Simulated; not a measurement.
# La2Se6Y2, PBE: a self-consistent calculation at fixed positions

Program: an electronic-structure code (development build), plane waves with its own PAW datasets. The cell is a known structure type with other elements put in, then strained and with its atoms displaced. It was generated, and needn't be a real material.

## Input

Lengths are in Å, energies in eV and positions fractional. Keys for the starting density, mixing and convergence are left out.

```yaml
crystal:
  lattice:
    - [4.15739, 0.00398, 0.000622]
    - [2.07228, -6.690405, 3.0e-06]
    - [-0.001522, -0.000467, -10.157085]
  atoms:
    - { symbol: La, position: [0.7741, 0.46462, 0.761239] }
    - { symbol: La, position: [0.181369, 0.50506, 0.263315] }
    - { symbol: Se, position: [0.076269, 0.808148, 0.729443] }
    - { symbol: Se, position: [0.920372, 0.127121, 0.231342] }
    - { symbol: "Y", position: [0.047171, 0.973072, 0.999219] }
    - { symbol: "Y", position: [0.032565, 0.969862, 0.487121] }
    - { symbol: Se, position: [0.413211, 0.269361, 0.939751] }
    - { symbol: Se, position: [0.702841, 0.714066, 0.410507] }
    - { symbol: Se, position: [0.648376, 0.731234, 0.044442] }
    - { symbol: Se, position: [0.448122, 0.306568, 0.562057] }
kpoints:
  mp_grid: { grid: [5, 3, 2], shift: [0.0, 0.0, 0.0] }
magnetization:
  spin_polarized: false
scf:
  occupations: { method: fermi_dirac }
  lower_state_search: "off"
hamiltonian:
  pseudopotentials: { kind: paw }
  xc: pbe
basis:
  ecutwfc: 420
```

## Result

- Free energy: -53029.6755 eV per cell, -5302.9676 eV per atom (its zero depends on the PAW datasets)
- Energy extrapolated to zero smearing: -53029.6733 eV per cell
- Valence electrons: 140
- k-points at the start of the run: 16
- Spin: not polarised

Electrons near each atom are the smooth valence density's integral over a sphere (radii in Å: La 1.40, Se 1.40, Y 1.40). The spheres may overlap, only waves up to 11 Å⁻¹ are summed, and the values aren't ionic charges.

| Atom | Electrons |
|---|---|
| La 1 | 8.14 |
| La 2 | 8.19 |
| Se 3 | 15.12 |
| Se 4 | 15.14 |
| Y 5 | 8.97 |
| Y 6 | 8.84 |
| Se 7 | 15.09 |
| Se 8 | 15.27 |
| Se 9 | 15.16 |
| Se 10 | 15.05 |

Long-wave Fourier components of the smooth valence density, as its integral over the cell times exp(-iG·r), in electrons:

| h k l | d, Å | Re | Im |
|---|---|---|---|
| 0 0 1 | 10.157 | 1.63 | -1.64 |
| 0 1 0 | 6.692 | 4.58 | 5.33 |
| 0 1 1 | 5.589 | 5.07 | -7.82 |
| 0 1 -1 | 5.588 | 4.50 | 3.55 |
| 0 0 2 | 5.079 | 12.2 | 1.72 |
| 0 1 2 | 4.046 | 1.62 | -4.41 |
| 0 1 -2 | 4.045 | 8.31 | 2.95 |
| 1 0 0 | 3.972 | 4.61 | 9.13 |
| 1 1 0 | 3.968 | 8.11 | 12.7 |
| 1 0 -1 | 3.700 | -17.7 | 5.14 |
| 1 0 1 | 3.699 | 10.8 | -7.47 |
| 1 1 -1 | 3.696 | 11.7 | -12.9 |
| 1 1 1 | 3.696 | -20.3 | -1.04 |
| 0 0 3 | 3.386 | 10.5 | -0.21 |

This state isn't known to be the ground state.
